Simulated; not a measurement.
# Rb2NaCrF6, PBE: a self-consistent calculation at fixed positions

Program: an electronic-structure code (development build), plane waves with its own PAW datasets. The cell is strained, with displaced atoms. It was generated, and needn't be a real material.

## Input

Lengths are in Å, energies in eV and positions fractional. Keys for the starting density, mixing and convergence are left out.

```yaml
crystal:
  lattice:
    - [-0.001515, 4.305478, 4.226616]
    - [4.325779, -0.010375, 4.235476]
    - [4.303597, 4.292157, 0.011807]
  atoms:
    - { symbol: Rb, position: [0.248709, 0.247732, 0.247278] }
    - { symbol: Rb, position: [0.740166, 0.755835, 0.742996] }
    - { symbol: Na, position: [0.500058, 0.504461, 0.509808] }
    - { symbol: Cr, position: [0.0116, 0.9931, 0.001512] }
    - { symbol: F, position: [0.766445, 0.233805, 0.224096] }
    - { symbol: F, position: [0.229419, 0.761758, 0.237823] }
    - { symbol: F, position: [0.226505, 0.774379, 0.772791] }
    - { symbol: F, position: [0.766804, 0.226675, 0.776009] }
    - { symbol: F, position: [0.239859, 0.233803, 0.762635] }
    - { symbol: F, position: [0.778864, 0.774092, 0.220378] }
kpoints:
  mp_grid: { grid: [4, 4, 4], shift: [0.0, 0.0, 0.5] }
magnetization:
  spin_polarized: true
  magnetic_field: 2.48
scf:
  occupations: { method: cold, width: 0.0671 }
hamiltonian:
  pseudopotentials: { kind: paw }
  xc: pbe
basis:
  ecutwfc: 420
```

## Result

- Free energy: -16260.5818 eV per cell, -1626.0582 eV per atom (its zero depends on the PAW datasets)
- Energy extrapolated to zero smearing: -16260.5818 eV per cell
- Valence electrons: 83
- k-points at the start of the run: 32
- Spin: collinear
- Total spin moment of the cell: about 3.0 μB

Electrons near each atom are the smooth valence density's integral over a sphere (radii in Å: Rb 1.40, Na 1.40, Cr 1.40, F 0.96). The spheres may overlap, only waves up to 11 Å⁻¹ are summed, and the values aren't ionic charges. The spin moments are the program's own, from other spheres that don't overlap.

| Atom | Electrons | Spin moment, μB |
|---|---|---|
| Rb 1 | 7.46 | 0.00 |
| Rb 2 | 7.46 | 0.00 |
| Na 3 | 8.38 | 0.00 |
| Cr 4 | 13.87 | 2.36 |
| F 5 | 6.70 | 0.01 |
| F 6 | 6.71 | 0.02 |
| F 7 | 6.72 | 0.02 |
| F 8 | 6.70 | 0.01 |
| F 9 | 6.71 | 0.02 |
| F 10 | 6.72 | 0.02 |

Long-wave Fourier components of the smooth valence density, as the integral over the cell of the density times exp(-iG·r), in electrons:

| h k l | d, Å | Re | Im |
|---|---|---|---|
| 0 1 0 | 4.959 | 8.85 | 0.63 |
| 1 0 0 | 4.945 | 8.16 | -0.86 |
| 1 1 1 | 4.943 | 9.17 | 0.22 |
| 0 0 1 | 4.925 | 8.88 | 0.42 |
| 0 1 1 | 4.315 | 19.7 | -0.06 |
| 1 0 1 | 4.304 | 19.6 | -1.42 |
| 1 1 0 | 4.225 | 19.7 | 0.78 |
| 1 -1 0 | 3.056 | 14.0 | -1.14 |
| 1 1 2 | 3.039 | 14.1 | -0.24 |
| 1 2 1 | 3.026 | 14.0 | 0.88 |
| 2 1 1 | 3.016 | 13.8 | 0.21 |
| 0 1 -1 | 3.014 | 13.9 | -0.05 |
| 1 0 -1 | 3.012 | 14.0 | 1.55 |
| 0 2 1 | 2.604 | 0.09 | 1.59 |

This state isn't known to be the ground state.
